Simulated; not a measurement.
# GeErCo, PBE: a self-consistent calculation at fixed positions

Program: an electronic-structure code (development build), plane waves with its own PAW datasets. The cell is a known structure type with other elements put in, then strained and with its atoms displaced. It was generated, and needn't be a real material.

## Input

Lengths are in Å, energies in eV and positions fractional. Keys for the starting density, mixing and convergence are left out.

```yaml
crystal:
  lattice:
    - [-0.043698, 2.992893, 2.97003]
    - [3.070682, -0.077327, 3.003658]
    - [3.036376, 2.992216, -0.04302]
  atoms:
    - { symbol: Ge, position: [0.050851, 0.911199, 0.986499] }
    - { symbol: Er, position: [0.429959, 0.486695, 0.54355] }
    - { symbol: Co, position: [0.247205, 0.226823, 0.29247] }
kpoints:
  mp_grid: { grid: [5, 5, 5], shift: [0.0, 0.5, 0.0] }
magnetization:
  spin_polarized: false
scf:
  occupations: { method: fermi_dirac }
  lower_state_search: "off"
hamiltonian:
  pseudopotentials: { kind: paw }
  xc: pbe
basis:
  ecutwfc: 420
```

## Result

- Free energy: -21507.4177 eV per cell, -7169.1392 eV per atom (its zero depends on the PAW datasets)
- Energy extrapolated to zero smearing: -21507.1479 eV per cell
- Valence electrons: 53
- k-points at the start of the run: 63
- Spin: not polarised

Electrons near each atom are the smooth valence density's integral over a sphere (radii in Å: Ge 1.40, Er 1.40, Co 1.39). The spheres may overlap, only waves up to 11 Å⁻¹ are summed, and the values aren't ionic charges.

| Atom | Electrons |
|---|---|
| Ge 1 | 13.08 |
| Er 2 | 20.30 |
| Co 3 | 16.89 |

Long-wave Fourier components of the smooth valence density, as its integral over the cell times exp(-iG·r), in electrons:

| h k l | d, Å | Re | Im |
|---|---|---|---|
| 0 1 0 | 3.564 | -5.08 | -9.26 |
| 0 0 1 | 3.511 | -8.49 | -7.90 |
| 1 0 0 | 3.510 | -4.21 | -23.7 |
| 1 1 1 | 3.445 | -4.00 | 12.8 |
| 0 1 1 | 3.075 | 9.61 | 4.67 |
| 1 0 1 | 3.030 | 11.6 | 3.29 |
| 1 1 0 | 3.008 | 9.54 | 7.51 |
| 1 -1 0 | 2.186 | 25.7 | -3.36 |
| 0 1 -1 | 2.162 | 26.6 | 11.5 |
| 1 0 -1 | 2.154 | 25.2 | 7.10 |
| 1 2 1 | 2.146 | 25.4 | 9.93 |
| 1 1 2 | 2.131 | 27.3 | -0.89 |
| 2 1 1 | 2.108 | 25.9 | 6.08 |
| 0 2 1 | 1.864 | -7.07 | 16.3 |

This state isn't known to be the ground state.
